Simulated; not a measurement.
# In4Sb8S16Br4, r2SCAN: a self-consistent calculation at fixed positions

Program: an electronic-structure code (development build), plane waves with its own PAW datasets. The cell is a crystal's, with a point defect. It was generated, and needn't be a real material.

## Input

Lengths are in Å, energies in eV and positions fractional. Keys for the starting density, mixing and convergence are left out.

```yaml
crystal:
  lattice:
    - [0.091107, 7.753604, 0.014334]
    - [10.170138, -1.819558, 0.187574]
    - [-4.628382, 1.867545, -10.181687]
  atoms:
    - { symbol: In, position: [0.151801, 0.102061, 0.426087] }
    - { symbol: In, position: [0.668993, 0.126766, 0.446535] }
    - { symbol: In, position: [0.329333, 0.896341, 0.553661] }
    - { symbol: In, position: [0.830126, 0.894638, 0.567667] }
    - { symbol: Sb, position: [0.016569, 0.312263, 0.208312] }
    - { symbol: Sb, position: [0.52875, 0.305326, 0.210183] }
    - { symbol: Sb, position: [0.471401, 0.707189, 0.788643] }
    - { symbol: Sb, position: [0.983502, 0.69207, 0.769456] }
    - { symbol: Sb, position: [0.327599, 0.317347, 0.910874] }
    - { symbol: Sb, position: [0.828269, 0.31838, 0.909949] }
    - { symbol: S, position: [0.138825, 0.68709, 0.091958] }
    - { symbol: Sb, position: [0.642822, 0.683482, 0.095624] }
    - { symbol: S, position: [0.092605, 0.082337, 0.654219] }
    - { symbol: S, position: [0.591646, 0.065769, 0.656631] }
    - { symbol: S, position: [0.405861, 0.941009, 0.355922] }
    - { symbol: S, position: [0.890158, 0.950222, 0.365721] }
    - { symbol: S, position: [0.152708, 0.510784, 0.87238] }
    - { symbol: S, position: [0.663305, 0.509649, 0.873331] }
    - { symbol: S, position: [0.346133, 0.488821, 0.137727] }
    - { symbol: S, position: [0.83064, 0.500343, 0.12923] }
    - { symbol: S, position: [0.057989, 0.193722, 0.982726] }
    - { symbol: S, position: [0.540299, 0.168985, 0.974423] }
    - { symbol: S, position: [0.424418, 0.813553, 0.024128] }
    - { symbol: S, position: [0.947909, 0.830573, 0.02811] }
    - { symbol: S, position: [0.250961, 0.141471, 0.216691] }
    - { symbol: S, position: [0.743474, 0.150679, 0.228899] }
    - { symbol: Sb, position: [0.267333, 0.850751, 0.77131] }
    - { symbol: S, position: [0.758417, 0.841951, 0.770744] }
    - { symbol: Br, position: [0.439982, 0.339733, 0.530095] }
    - { symbol: Br, position: [0.951926, 0.316277, 0.522746] }
    - { symbol: Br, position: [0.060378, 0.678137, 0.464532] }
    - { symbol: Br, position: [0.547176, 0.683992, 0.470333] }
kpoints:
  mp_grid: { grid: [3, 2, 2], shift: [0.0, 0.5, 0.5] }
magnetization:
  spin_polarized: false
scf:
  occupations: { method: fermi_dirac, width: 0.0155 }
  lower_state_search: "off"
hamiltonian:
  pseudopotentials: { kind: paw }
  xc: r2scan
total_charge: -1
basis:
  ecutwfc: 500
```

## Result

- Free energy: -100105.4641 eV per cell, -3128.2958 eV per atom (its zero depends on the PAW datasets)
- Energy extrapolated to zero smearing: -100105.4555 eV per cell
- Valence electrons: 297
- k-points at the start of the run: 6
- Spin: not polarised

Electrons near each atom are the smooth valence density's integral over a sphere (radii in Å: In 1.40, Sb 1.40, S 1.32, Br 1.40). The spheres may overlap, only waves up to 11 Å⁻¹ are summed, and the values aren't ionic charges.

| Atom | Electrons |
|---|---|
| In 1 | 11.51 |
| In 2 | 11.44 |
| In 3 | 11.57 |
| In 4 | 11.42 |
| Sb 5 | 13.05 |
| Sb 6 | 13.02 |
| Sb 7 | 13.32 |
| Sb 8 | 13.11 |
| Sb 9 | 12.99 |
| Sb 10 | 12.98 |
| S 11 | 4.95 |
| Sb 12 | 12.96 |
| S 13 | 5.36 |
| S 14 | 5.39 |
| S 15 | 5.40 |
| S 16 | 5.50 |
| S 17 | 5.16 |
| S 18 | 5.37 |
| S 19 | 5.32 |
| S 20 | 5.36 |
| S 21 | 5.49 |
| S 22 | 5.33 |
| S 23 | 5.28 |
| S 24 | 5.12 |
| S 25 | 5.31 |
| S 26 | 5.37 |
| Sb 27 | 13.57 |
| S 28 | 5.41 |
| Br 29 | 6.10 |
| Br 30 | 6.18 |
| Br 31 | 6.13 |
| Br 32 | 6.15 |

Long-wave Fourier components of the smooth valence density, as its integral over the cell times exp(-iG·r), in electrons:

| h k l | d, Å | Re | Im |
|---|---|---|---|
| 0 0 1 | 10.096 | 10.1 | 12.2 |
| 0 1 0 | 9.191 | 13.5 | -1.66 |
| 0 1 -1 | 9.005 | -8.31 | -11.0 |
| 1 0 0 | 7.613 | -5.56 | -2.41 |
| 1 -1 1 | 6.448 | 8.94 | -12.5 |
| 1 0 1 | 6.380 | 5.93 | 4.31 |
| 1 -1 0 | 6.195 | -2.81 | -1.43 |
| 1 0 -1 | 5.816 | -17.3 | 0.85 |
| 0 1 1 | 5.683 | -97.2 | -1.95 |
| 1 1 0 | 5.579 | 4.54 | -14.2 |
| 0 1 -2 | 5.552 | -6.12 | -11.6 |
| 1 1 -1 | 5.336 | -4.62 | -13.3 |
| 0 2 -1 | 5.095 | -17.7 | 14.2 |
| 0 0 2 | 5.048 | 7.95 | 5.73 |

This state isn't known to be the ground state.
